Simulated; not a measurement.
# Zn15S16, PBE: a self-consistent calculation at fixed positions

Program: an electronic-structure code (development build), plane waves with its own PAW datasets. The cell is a crystal's, with a point defect. It was generated, and needn't be a real material.

## Input

Lengths are in Å, energies in eV and positions fractional. Keys for the starting density, mixing and convergence are left out.

```yaml
crystal:
  lattice:
    - [-5.38301437, 5.38301437, 5.38301437]
    - [5.38301437, -5.38301437, 5.38301437]
    - [5.38301437, 5.38301437, -5.38301437]
  atoms:
    - { symbol: Zn, position: [0.0, 0.25, 0.75] }
    - { symbol: Zn, position: [0.0, 0.5, 0.5] }
    - { symbol: Zn, position: [0.0, 0.75, 0.25] }
    - { symbol: Zn, position: [0.25, 0.0, 0.75] }
    - { symbol: Zn, position: [0.25, 0.25, 0.5] }
    - { symbol: Zn, position: [0.25, 0.5, 0.25] }
    - { symbol: Zn, position: [0.25, 0.75, 0.0] }
    - { symbol: Zn, position: [0.5, 0.0, 0.5] }
    - { symbol: Zn, position: [0.5, 0.25, 0.25] }
    - { symbol: Zn, position: [0.5, 0.5, 0.0] }
    - { symbol: Zn, position: [0.5, 0.75, 0.75] }
    - { symbol: Zn, position: [0.75, 0.0, 0.25] }
    - { symbol: Zn, position: [0.75, 0.25, 0.0] }
    - { symbol: Zn, position: [0.75, 0.5, 0.75] }
    - { symbol: Zn, position: [0.75, 0.75, 0.5] }
    - { symbol: S, position: [0.248466057, 0.248466057, 0.248466057], spin: 0.5 }
    - { symbol: S, position: [0.25, 0.5, 0.0] }
    - { symbol: S, position: [0.25, 0.75, 0.75] }
    - { symbol: S, position: [0.25, 0.0, 0.5] }
    - { symbol: S, position: [0.5, 0.25, 0.0] }
    - { symbol: S, position: [0.5, 0.5, 0.75] }
    - { symbol: S, position: [0.5, 0.75, 0.5] }
    - { symbol: S, position: [0.5, 0.0, 0.25] }
    - { symbol: S, position: [0.75, 0.25, 0.75] }
    - { symbol: S, position: [0.75, 0.5, 0.5] }
    - { symbol: S, position: [0.75, 0.75, 0.25] }
    - { symbol: S, position: [0.751533943, 0.0, 0.0], spin: 0.5 }
    - { symbol: S, position: [0.0, 0.25, 0.5] }
    - { symbol: S, position: [0.0, 0.5, 0.25] }
    - { symbol: S, position: [0.0, 0.751533943, 0.0], spin: 0.5 }
    - { symbol: S, position: [0.0, 0.0, 0.751533943], spin: 0.5 }
kpoints:
  mp_grid: { grid: [3, 3, 3], shift: [0.0, 0.0, 0.0] }
magnetization:
  spin_polarized: true
scf:
  occupations: { method: fermi_dirac }
hamiltonian:
  pseudopotentials: { kind: paw }
  xc: pbe
basis:
  ecutwfc: 420
```

## Result

- Free energy: -64240.6292 eV per cell, -2072.2784 eV per atom (its zero depends on the PAW datasets)
- Energy extrapolated to zero smearing: -64240.4777 eV per cell
- Valence electrons: 276
- k-points at the start of the run: 4
- Spin: collinear, with every site's spin moment under 0.01 μB

Electrons near each atom are the smooth valence density's integral over a sphere (radii in Å: Zn 1.40, S 1.32). The spheres may overlap, only waves up to 11 Å⁻¹ are summed, and the values aren't ionic charges.

| Atom | Electrons |
|---|---|
| Zn 1 | 11.50 |
| Zn 2 | 11.52 |
| Zn 3 | 11.50 |
| Zn 4 | 11.50 |
| Zn 5 | 11.50 |
| Zn 6 | 11.50 |
| Zn 7 | 11.50 |
| Zn 8 | 11.52 |
| Zn 9 | 11.50 |
| Zn 10 | 11.52 |
| Zn 11 | 11.50 |
| Zn 12 | 11.50 |
| Zn 13 | 11.50 |
| Zn 14 | 11.50 |
| Zn 15 | 11.50 |
| S 16 | 5.31 |
| S 17 | 5.46 |
| S 18 | 5.46 |
| S 19 | 5.46 |
| S 20 | 5.46 |
| S 21 | 5.46 |
| S 22 | 5.46 |
| S 23 | 5.46 |
| S 24 | 5.46 |
| S 25 | 5.46 |
| S 26 | 5.46 |
| S 27 | 5.31 |
| S 28 | 5.46 |
| S 29 | 5.46 |
| S 30 | 5.31 |
| S 31 | 5.31 |

Long-wave Fourier components of the smooth valence density, as its integral over the cell times exp(-iG·r), in electrons:

| h k l | d, Å | Re | Im |
|---|---|---|---|
| 0 0 1 | 7.613 | -10.9 | 0.00 |
| 0 1 0 | 7.613 | -10.9 | 0.00 |
| 0 1 -1 | 7.613 | -10.9 | 0.00 |
| 1 0 0 | 7.613 | -10.9 | 0.00 |
| 1 0 -1 | 7.613 | -10.9 | 0.00 |
| 1 -1 0 | 7.613 | -10.9 | 0.00 |
| 1 1 -1 | 5.383 | -10.3 | 0.00 |
| 1 -1 1 | 5.383 | -10.3 | 0.00 |
| 1 -1 -1 | 5.383 | -10.3 | 0.00 |
| 0 1 1 | 4.395 | -9.74 | -0.01 |
| 0 1 -2 | 4.395 | -9.74 | -0.01 |
| 0 2 -1 | 4.395 | -9.74 | 0.01 |
| 1 0 1 | 4.395 | -9.74 | -0.01 |
| 1 0 -2 | 4.395 | -9.74 | -0.01 |

This state isn't known to be the ground state.
